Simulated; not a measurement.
# NbCuN2, a composed functional: a self-consistent calculation at fixed positions

Program: an electronic-structure code (development build), plane waves with its own PAW datasets. The cell is a known structure type with other elements put in, at an estimated volume. It was generated, and needn't be a real material.

## Input

Lengths are in Å, energies in eV and positions fractional. Keys for the starting density, mixing and convergence are left out.

```yaml
crystal:
  lattice:
    - [3.171951, 0.0, 0.0]
    - [-1.585976, 2.746995, 0.0]
    - [0.0, -1.831326, 5.879306]
  atoms:
    - { symbol: Nb, position: [0.5, 0.0, 0.5], spin: 1.0 }
    - { symbol: Cu, position: [0.0, 0.0, 0.0], spin: 1.0 }
    - { symbol: "N", position: [0.119, 0.238, 0.357] }
    - { symbol: "N", position: [0.881, 0.762, 0.643] }
kpoints:
  mp_grid: { grid: [4, 4, 2], shift: [0, 0, 0] }
magnetization:
  spin_polarized: true
scf:
  occupations: { method: cold, width: 0.0169 }
hamiltonian:
  pseudopotentials: { kind: paw }
  xc:
    exchange: pbe
    correlation: pbe
    exx: { coeff: 0.374, omega: 0.108 }
basis:
  ecutwfc: 420
```

## Result

The hybrid ran on the mesh above. Its free energy and density were then corrected to a 7×7×3 mesh, by adding the change that a PBE run showed between the two meshes.

- Free energy: -11947.7083 eV per cell, -2986.9271 eV per atom (its zero depends on the PAW datasets)
- Valence electrons: 42
- k-points at the start of the run: 14
- Spin: collinear, with every site's spin moment under 0.01 μB

Electrons near each atom are the smooth valence density's integral over a sphere (radii in Å: Nb 1.40, Cu 1.40, N 1.02). The spheres may overlap, only waves up to 11 Å⁻¹ are summed, and the values aren't ionic charges.

| Atom | Electrons |
|---|---|
| Nb 1 | 12.03 |
| Cu 2 | 18.41 |
| N 3 | 5.18 |
| N 4 | 5.18 |

Long-wave Fourier components of the smooth valence density, as its integral over the cell times exp(-iG·r), in electrons:

| h k l | d, Å | Re | Im |
|---|---|---|---|
| 0 0 1 | 5.879 | 1.24 | 0.00 |
| 0 0 2 | 2.940 | 19.4 | 0.00 |
| 0 1 -1 | 2.714 | 12.8 | 0.00 |
| 1 -1 0 | 2.714 | 12.8 | 0.00 |
| 1 0 0 | 2.714 | 12.8 | 0.00 |
| 0 1 0 | 2.623 | 19.8 | 0.00 |
| 1 0 -1 | 2.623 | 19.8 | 0.00 |
| 1 -1 1 | 2.623 | 19.8 | 0.00 |
| 0 1 -2 | 2.332 | 12.3 | 0.00 |
| 1 -1 -1 | 2.332 | 12.3 | 0.00 |
| 1 0 1 | 2.332 | 12.3 | 0.00 |
| 0 1 1 | 2.167 | 3.94 | 0.00 |
| 1 0 -2 | 2.167 | 3.94 | 0.00 |
| 1 -1 2 | 2.167 | 3.94 | 0.00 |

This state isn't known to be the ground state.
